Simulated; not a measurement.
# Cl8Tl2PdSb2, PBE: a self-consistent calculation at fixed positions

Program: an electronic-structure code (development build), plane waves with its own PAW datasets. The cell is a known structure type with other elements put in, then strained and with its atoms displaced. It was generated, and needn't be a real material.

## Input

Lengths are in Å, energies in eV and positions fractional. Keys for the starting density, mixing and convergence are left out.

```yaml
crystal:
  lattice:
    - [5.710604, 3.359956, -0.009278]
    - [5.716363, -3.369677, 0.007514]
    - [3.247411, 0.020207, -9.300031]
  atoms:
    - { symbol: Cl, position: [0.919885, 0.917853, 0.691847] }
    - { symbol: Cl, position: [0.089531, 0.081128, 0.31342] }
    - { symbol: Tl, position: [0.401456, 0.403324, 0.838267] }
    - { symbol: Tl, position: [0.603041, 0.597022, 0.164871] }
    - { symbol: Pd, position: [0.005851, 0.996361, 0.003869] }
    - { symbol: Cl, position: [0.343169, 0.357053, 0.500061] }
    - { symbol: Cl, position: [0.657314, 0.656441, 0.501728] }
    - { symbol: Sb, position: [0.131983, 0.125129, 0.598377] }
    - { symbol: Sb, position: [0.870847, 0.874343, 0.406075] }
    - { symbol: Cl, position: [0.897304, 0.374317, 0.864839] }
    - { symbol: Cl, position: [0.626679, 0.102898, 0.131563] }
    - { symbol: Cl, position: [0.107579, 0.622159, 0.134828] }
    - { symbol: Cl, position: [0.378196, 0.895626, 0.86595] }
kpoints:
  mp_grid: { grid: [3, 3, 2], shift: [0.0, 0.5, 0.5] }
magnetization:
  spin_polarized: false
scf:
  occupations: { method: fermi_dirac }
  lower_state_search: "off"
hamiltonian:
  pseudopotentials: { kind: paw }
  xc: pbe
basis:
  ecutwfc: 420
```

## Result

- Free energy: -51472.3494 eV per cell, -3959.4115 eV per atom (its zero depends on the PAW datasets)
- Energy extrapolated to zero smearing: -51472.2059 eV per cell
- Valence electrons: 130
- k-points at the start of the run: 9
- Spin: not polarised

Electrons near each atom are the smooth valence density's integral over a sphere (radii in Å: Cl 1.28, Tl 1.40, Pd 1.40, Sb 1.40). The spheres may overlap, only waves up to 11 Å⁻¹ are summed, and the values aren't ionic charges.

| Atom | Electrons |
|---|---|
| Cl 1 | 6.30 |
| Cl 2 | 6.28 |
| Tl 3 | 11.09 |
| Tl 4 | 11.09 |
| Pd 5 | 17.40 |
| Cl 6 | 6.23 |
| Cl 7 | 6.25 |
| Sb 8 | 13.01 |
| Sb 9 | 13.03 |
| Cl 10 | 6.20 |
| Cl 11 | 6.22 |
| Cl 12 | 6.22 |
| Cl 13 | 6.22 |

Long-wave Fourier components of the smooth valence density, as its integral over the cell times exp(-iG·r), in electrons:

| h k l | d, Å | Re | Im |
|---|---|---|---|
| 0 0 1 | 9.299 | 6.04 | 0.01 |
| 0 1 0 | 5.718 | 20.2 | 0.66 |
| 1 0 0 | 5.701 | 20.1 | -0.81 |
| 1 1 1 | 5.523 | 24.7 | -0.35 |
| 1 1 0 | 5.394 | 19.8 | -0.24 |
| 1 0 1 | 5.301 | 12.1 | -0.54 |
| 0 1 1 | 5.290 | 11.8 | -0.16 |
| 0 0 2 | 4.650 | 14.7 | -0.64 |
| 0 1 -1 | 4.538 | -17.7 | -0.12 |
| 1 0 -1 | 4.515 | -17.9 | -0.12 |
| 1 1 2 | 4.290 | -6.07 | 0.58 |
| 1 1 -1 | 4.114 | 13.1 | -0.03 |
| 1 0 2 | 3.967 | 12.9 | -1.04 |
| 0 1 2 | 3.953 | 13.3 | -0.10 |

This state isn't known to be the ground state.
